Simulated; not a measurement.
# TeO2Dy2, PBE +U: a self-consistent calculation at fixed positions

Program: an electronic-structure code (development build), plane waves with its own PAW datasets. The cell is strained, with displaced atoms. It was generated, and needn't be a real material.

## Input

Lengths are in Å, energies in eV and positions fractional. Keys for the starting density, mixing and convergence are left out.

```yaml
crystal:
  lattice:
    - [-0.049342, 3.97908, -0.036059]
    - [3.968844, -0.049342, -0.07348]
    - [2.075897, 2.021865, -6.202319]
  atoms:
    - { symbol: Te, position: [0.011599, 0.051393, 0.957657] }
    - { symbol: O, position: [0.180015, 0.718635, 0.576316] }
    - { symbol: O, position: [0.811663, 0.234831, 0.491586] }
    - { symbol: Dy, position: [0.336363, 0.290992, 0.289957], spin: 5.0 }
    - { symbol: Dy, position: [0.606231, 0.704814, 0.687333], spin: -5.0 }
kpoints:
  mp_grid: { grid: [5, 5, 3], shift: [0.0, 0.5, 0.5] }
magnetization:
  spin_polarized: true
scf:
  occupations: { method: fermi_dirac }
hamiltonian:
  pseudopotentials: { kind: paw }
  xc: pbe
  hubbard:
    projectors: all-electron-ortho-atomic
    sites: [{ species: Dy, l: f, u: 3.74, j: 0.85 }]
basis:
  ecutwfc: 420
```

## Result

- Free energy: -29332.7895 eV per cell, -5866.5579 eV per atom (its zero depends on the PAW datasets)
- Energy extrapolated to zero smearing: -29332.7667 eV per cell
- Valence electrons: 68
- k-points at the start of the run: 38
- Spin: collinear
- Total spin moment of the cell: about -0.1 μB

Electrons near each atom are the smooth valence density's integral over a sphere (radii in Å: Te 1.40, O 0.95, Dy 1.40). The spheres may overlap, only waves up to 11 Å⁻¹ are summed, and the values aren't ionic charges. The spin moments are the program's own, from other spheres that don't overlap.

| Atom | Electrons | Spin moment, μB |
|---|---|---|
| Te 1 | 14.22 | 0.03 |
| O 2 | 5.73 | -0.02 |
| O 3 | 5.73 | 0.01 |
| Dy 4 | 17.78 | 4.69 |
| Dy 5 | 18.12 | -4.79 |

Long-wave Fourier components of the smooth valence density, as its integral over the cell times exp(-iG·r), in electrons:

| h k l | d, Å | Re | Im |
|---|---|---|---|
| 0 0 1 | 6.144 | -8.35 | 5.24 |
| 0 1 1 | 3.816 | -14.9 | -2.57 |
| 1 0 1 | 3.805 | -4.41 | -1.24 |
| 1 0 0 | 3.763 | -3.40 | -4.11 |
| 0 1 0 | 3.733 | 2.44 | -3.70 |
| 0 0 2 | 3.072 | -4.64 | -1.37 |
| 0 1 2 | 2.904 | 32.2 | 3.74 |
| 1 0 2 | 2.881 | 29.8 | 12.0 |
| 1 -1 0 | 2.845 | 21.9 | 6.79 |
| 1 0 -1 | 2.827 | 25.0 | -1.79 |
| 0 1 -1 | 2.797 | 33.7 | -5.35 |
| 1 1 1 | 2.773 | 22.3 | 5.25 |
| 1 -1 -1 | 2.595 | 17.6 | 0.76 |
| 1 -1 1 | 2.568 | -0.51 | -2.34 |

This state isn't known to be the ground state. An open f shell has many self-consistent states, and a run often ends in a higher one.
